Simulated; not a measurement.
# Rh4Ti4As4, r2SCAN: a self-consistent calculation at fixed positions

Program: an electronic-structure code (development build), plane waves with its own PAW datasets. The cell is strained, with displaced atoms. It was generated, and needn't be a real material.

## Input

Lengths are in Å, energies in eV and positions fractional. Keys for the starting density, mixing and convergence are left out.

```yaml
crystal:
  lattice:
    - [6.196744, -0.001256, -0.001281]
    - [-0.000757, 3.73852, -0.042003]
    - [-0.001494, -0.08132, 7.245585]
  atoms:
    - { symbol: Rh, position: [0.859361, 0.242231, 0.066199] }
    - { symbol: Rh, position: [0.641885, 0.730961, 0.562657] }
    - { symbol: Rh, position: [0.353534, 0.241467, 0.434984] }
    - { symbol: Rh, position: [0.156078, 0.738096, 0.932056] }
    - { symbol: Ti, position: [0.964423, 0.251054, 0.676817] }
    - { symbol: Ti, position: [0.517826, 0.73866, 0.186892] }
    - { symbol: Ti, position: [0.474387, 0.241456, 0.814666] }
    - { symbol: Ti, position: [0.032246, 0.732624, 0.32092] }
    - { symbol: As, position: [0.249201, 0.249739, 0.110091] }
    - { symbol: As, position: [0.268789, 0.744412, 0.621755] }
    - { symbol: As, position: [0.758084, 0.22562, 0.384059] }
    - { symbol: As, position: [0.764303, 0.750083, 0.882124] }
kpoints:
  mp_grid: { grid: [3, 5, 3], shift: [0.0, 0.0, 0.5] }
magnetization:
  spin_polarized: false
scf:
  occupations: { method: fermi_dirac }
  lower_state_search: "off"
hamiltonian:
  pseudopotentials: { kind: paw }
  xc: r2scan
basis:
  ecutwfc: 500
```

## Result

- Free energy: -55147.5519 eV per cell, -4595.6293 eV per atom (its zero depends on the PAW datasets)
- Energy extrapolated to zero smearing: -55147.4901 eV per cell
- Valence electrons: 176
- k-points at the start of the run: 23
- Spin: not polarised

Electrons near each atom are the smooth valence density's integral over a sphere (radii in Å: Rh 1.40, Ti 1.40, As 1.40). The spheres may overlap, only waves up to 11 Å⁻¹ are summed, and the values aren't ionic charges.

| Atom | Electrons |
|---|---|
| Rh 1 | 16.82 |
| Rh 2 | 16.88 |
| Rh 3 | 16.82 |
| Rh 4 | 16.89 |
| Ti 5 | 11.03 |
| Ti 6 | 11.00 |
| Ti 7 | 11.06 |
| Ti 8 | 11.02 |
| As 9 | 14.94 |
| As 10 | 14.98 |
| As 11 | 14.89 |
| As 12 | 14.84 |

Long-wave Fourier components of the smooth valence density, as the integral over the cell of the density times exp(-iG·r), in electrons:

| h k l | d, Å | Re | Im |
|---|---|---|---|
| 0 0 1 | 7.244 | -0.71 | 0.72 |
| 1 0 0 | 6.197 | -0.55 | -1.42 |
| 1 0 -1 | 4.710 | 17.0 | -0.52 |
| 1 0 1 | 4.708 | 16.7 | -2.72 |
| 0 1 0 | 3.738 | -0.94 | -0.04 |
| 0 0 2 | 3.622 | 16.5 | 0.49 |
| 0 1 -1 | 3.353 | 18.5 | 0.92 |
| 0 1 1 | 3.292 | -18.6 | -1.29 |
| 1 -1 0 | 3.201 | -1.63 | 3.63 |
| 1 1 0 | 3.200 | 1.14 | -0.45 |
| 1 0 -2 | 3.128 | 11.7 | -2.24 |
| 1 0 2 | 3.127 | -10.3 | 1.63 |
| 2 0 0 | 3.098 | -24.3 | 6.70 |
| 1 -1 1 | 2.949 | 2.24 | -1.01 |

This state isn't known to be the ground state.
